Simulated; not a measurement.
# NbTe2, r2SCAN: a self-consistent calculation at fixed positions

Program: an electronic-structure code (development build), plane waves with its own PAW datasets. The cell is a known structure type with other elements put in, at an estimated volume. It was generated, and needn't be a real material.

## Input

Lengths are in Å, energies in eV and positions fractional. Keys for the starting density, mixing and convergence are left out.

```yaml
crystal:
  lattice:
    - [3.93758787, 0.0, 0.0]
    - [-1.96879444, 3.41005379, 0.0]
    - [0.0, 0.0, 5.39557326]
  atoms:
    - { symbol: Nb, position: [0.0, 0.0, 0.0] }
    - { symbol: Te, position: [0.33333, 0.66667, 0.25] }
    - { symbol: Te, position: [0.66667, 0.33333, 0.75] }
kpoints:
  mp_grid: { grid: [5, 5, 4], shift: [0.0, 0.0, 0.5] }
magnetization:
  spin_polarized: false
scf:
  occupations: { method: fermi_dirac }
  lower_state_search: "off"
hamiltonian:
  pseudopotentials: { kind: paw }
  xc: r2scan
basis:
  ecutwfc: 500
```

## Result

- Free energy: -18553.0173 eV per cell, -6184.3391 eV per atom (its zero depends on the PAW datasets)
- Energy extrapolated to zero smearing: -18552.9609 eV per cell
- Valence electrons: 45
- k-points at the start of the run: 14
- Spin: not polarised

Electrons near each atom are the smooth valence density's integral over a sphere (radii in Å: Nb 1.40, Te 1.40). The spheres may overlap, only waves up to 11 Å⁻¹ are summed, and the values aren't ionic charges.

| Atom | Electrons |
|---|---|
| Nb 1 | 11.63 |
| Te 2 | 14.39 |
| Te 3 | 14.39 |

Long-wave Fourier components of the smooth valence density, as its integral over the cell times exp(-iG·r), in electrons:

| h k l | d, Å | Re | Im |
|---|---|---|---|
| 0 0 1 | 5.396 | 10.3 | 0.00 |
| 1 -1 0 | 3.410 | -2.67 | 0.00 |
| 0 1 0 | 3.410 | -2.67 | 0.00 |
| 1 0 0 | 3.410 | -2.67 | 0.00 |
| 1 -1 1 | 2.883 | 22.2 | 0.00 |
| 1 -1 -1 | 2.883 | -9.28 | 0.00 |
| 0 1 1 | 2.883 | 22.2 | 0.00 |
| 0 1 -1 | 2.883 | -9.28 | 0.00 |
| 1 0 1 | 2.883 | -9.28 | 0.00 |
| 1 0 -1 | 2.883 | 22.2 | 0.00 |
| 0 0 2 | 2.698 | -11.1 | 0.00 |
| 1 -1 2 | 2.116 | 10.6 | 0.00 |
| 1 -1 -2 | 2.116 | 10.5 | 0.00 |
| 0 1 2 | 2.116 | 10.6 | 0.00 |

This state isn't known to be the ground state.
